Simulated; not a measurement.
# Cl4Rb2Mn, r2SCAN with spin-orbit coupling: a self-consistent calculation at fixed positions

Program: an electronic-structure code (development build), plane waves with its own PAW datasets. The cell is strained, with displaced atoms. It was generated, and needn't be a real material.

## Input

Lengths are in Å, energies in eV and positions fractional. Keys for the starting density, mixing and convergence are left out.

```yaml
crystal:
  lattice:
    - [0.000384, 5.095332, 0.01992]
    - [5.101521, 0.000384, 8.9e-05]
    - [2.550811, 2.516025, -8.065196]
  atoms:
    - { symbol: Cl, position: [0.18291, 0.214027, 0.685806] }
    - { symbol: Cl, position: [0.813534, 0.8301, 0.315509] }
    - { symbol: Rb, position: [0.305993, 0.358412, 0.301377] }
    - { symbol: Rb, position: [0.617519, 0.655124, 0.758009] }
    - { symbol: Cl, position: [0.470902, 0.006735, 0.006522] }
    - { symbol: Cl, position: [0.008685, 0.470943, 0.994398] }
    - { symbol: Mn, position: [0.00309, 0.015212, 0.971275], spin: 4.5, spin_axis: [8.0e-05, 0.99999, 0.00391] }
kpoints:
  mp_grid: { grid: [4, 4, 3], shift: [0.5, 0.5, 0.5] }
magnetization:
  noncollinear: true
  spin_orbit: true
scf:
  occupations: { method: fermi_dirac }
hamiltonian:
  pseudopotentials: { kind: paw_fr }
  xc: r2scan
basis:
  ecutwfc: 500
```

## Result

- Free energy: -14797.0364 eV per cell, -2113.8623 eV per atom (its zero depends on the PAW datasets)
- Energy extrapolated to zero smearing: -14797.0364 eV per cell
- Valence electrons: 61
- k-points at the start of the run: 48
- Spin: spinor wavefunctions
- Total spin moment of the cell: about (0.0, 5.0, 0.0) μB

Electrons near each atom are the smooth valence density's integral over a sphere (radii in Å: Cl 1.28, Rb 1.40, Mn 1.40). The spheres may overlap, only waves up to 11 Å⁻¹ are summed, and the values aren't ionic charges. The spin moments are the program's own, under a smooth weight round each atom that overlaps its neighbours', so an atom can show some of a neighbour's spin and they needn't add up to the total.

| Atom | Electrons | Spin moment (x, y, z), μB |
|---|---|---|
| Cl 1 | 6.28 | 0.00, 0.09, 0.00 |
| Cl 2 | 6.20 | 0.00, 0.03, 0.00 |
| Rb 3 | 7.45 | 0.00, 0.00, 0.00 |
| Rb 4 | 7.46 | 0.00, 0.00, 0.00 |
| Cl 5 | 6.29 | 0.00, 0.09, 0.00 |
| Cl 6 | 6.30 | 0.00, 0.10, 0.00 |
| Mn 7 | 13.90 | 0.00, 4.25, 0.02 |

Long-wave Fourier components of the smooth valence density, as the integral over the cell of the density times exp(-iG·r), in electrons:

| h k l | d, Å | Re | Im |
|---|---|---|---|
| 0 0 1 | 8.075 | 19.4 | 2.80 |
| 1 0 0 | 4.870 | 10.1 | -3.15 |
| 0 1 0 | 4.865 | 8.88 | -2.61 |
| 0 1 1 | 4.864 | 11.6 | 0.30 |
| 1 0 1 | 4.848 | 10.5 | 0.62 |
| 0 0 2 | 4.037 | 3.83 | 8.22 |
| 1 0 -1 | 3.715 | 10.7 | 0.05 |
| 0 1 -1 | 3.703 | 11.0 | -1.29 |
| 0 1 2 | 3.703 | 10.3 | -0.81 |
| 1 0 2 | 3.686 | 10.0 | 2.36 |
| 1 1 1 | 3.605 | 20.6 | -1.40 |
| 1 -1 0 | 3.605 | 21.2 | 5.08 |
| 1 1 0 | 3.299 | -6.01 | -2.26 |
| 1 -1 -1 | 3.299 | -1.34 | -2.28 |

This state isn't known to be the ground state.
